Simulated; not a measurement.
# C2TmRb, PBE: a self-consistent calculation at fixed positions

Program: an electronic-structure code (development build), plane waves with its own PAW datasets. The cell is a known structure type with other elements put in, then strained and with its atoms displaced. It was generated, and needn't be a real material.

## Input

Lengths are in Å, energies in eV and positions fractional. Keys for the starting density, mixing and convergence are left out.

```yaml
crystal:
  lattice:
    - [1.640496, 2.908238, -0.005728]
    - [-1.66078, 2.919949, -0.045693]
    - [0.08189, -1.998537, 6.427877]
  atoms:
    - { symbol: C, position: [0.268431, 0.203664, 0.702915] }
    - { symbol: C, position: [0.808498, 0.790444, 0.333757] }
    - { symbol: Tm, position: [0.517158, 0.489046, 0.510211] }
    - { symbol: Rb, position: [0.988016, 0.97417, 0.97805] }
kpoints:
  mp_grid: { grid: [6, 6, 3], shift: [0.0, 0.0, 0.0] }
magnetization:
  spin_polarized: true
scf:
  occupations: { method: tetrahedron }
hamiltonian:
  pseudopotentials: { kind: paw }
  xc: pbe
basis:
  ecutwfc: 420
```

## Result

- Free energy: -16674.1967 eV per cell, -4168.5492 eV per atom (its zero depends on the PAW datasets)
- Valence electrons: 40
- k-points at the start of the run: 56
- Spin: collinear
- Total spin moment of the cell: about 1.0 μB

Electrons near each atom are the smooth valence density's integral over a sphere (radii in Å: C 1.06, Tm 1.40, Rb 1.40). The spheres may overlap, only waves up to 11 Å⁻¹ are summed, and the values aren't ionic charges. The spin moments are the program's own, from other spheres that don't overlap.

| Atom | Electrons | Spin moment, μB |
|---|---|---|
| C 1 | 3.63 | -0.13 |
| C 2 | 3.58 | -0.06 |
| Tm 3 | 21.53 | 1.26 |
| Rb 4 | 7.65 | -0.01 |

Long-wave Fourier components of the smooth valence density, as its integral over the cell times exp(-iG·r), in electrons:

| h k l | d, Å | Re | Im |
|---|---|---|---|
| 0 0 1 | 6.409 | -16.4 | 2.68 |
| 0 0 2 | 3.204 | 17.1 | -0.13 |
| 1 1 -1 | 2.888 | -11.3 | 0.01 |
| 1 0 0 | 2.837 | -10.6 | 1.74 |
| 0 1 0 | 2.836 | -10.0 | -0.42 |
| 0 1 -1 | 2.781 | 14.3 | 1.52 |
| 1 1 0 | 2.775 | 14.7 | 1.17 |
| 1 0 -1 | 2.736 | 14.4 | -0.34 |
| 1 1 -2 | 2.511 | 20.5 | 1.16 |
| 1 0 1 | 2.473 | 19.5 | -2.83 |
| 0 1 1 | 2.439 | 19.2 | 0.66 |
| 0 1 -2 | 2.338 | -8.58 | -2.43 |
| 1 1 1 | 2.303 | -8.30 | 1.50 |
| 1 0 -2 | 2.284 | -8.37 | -0.76 |

This state isn't known to be the ground state. An open f shell has many self-consistent states, and a run often ends in a higher one.
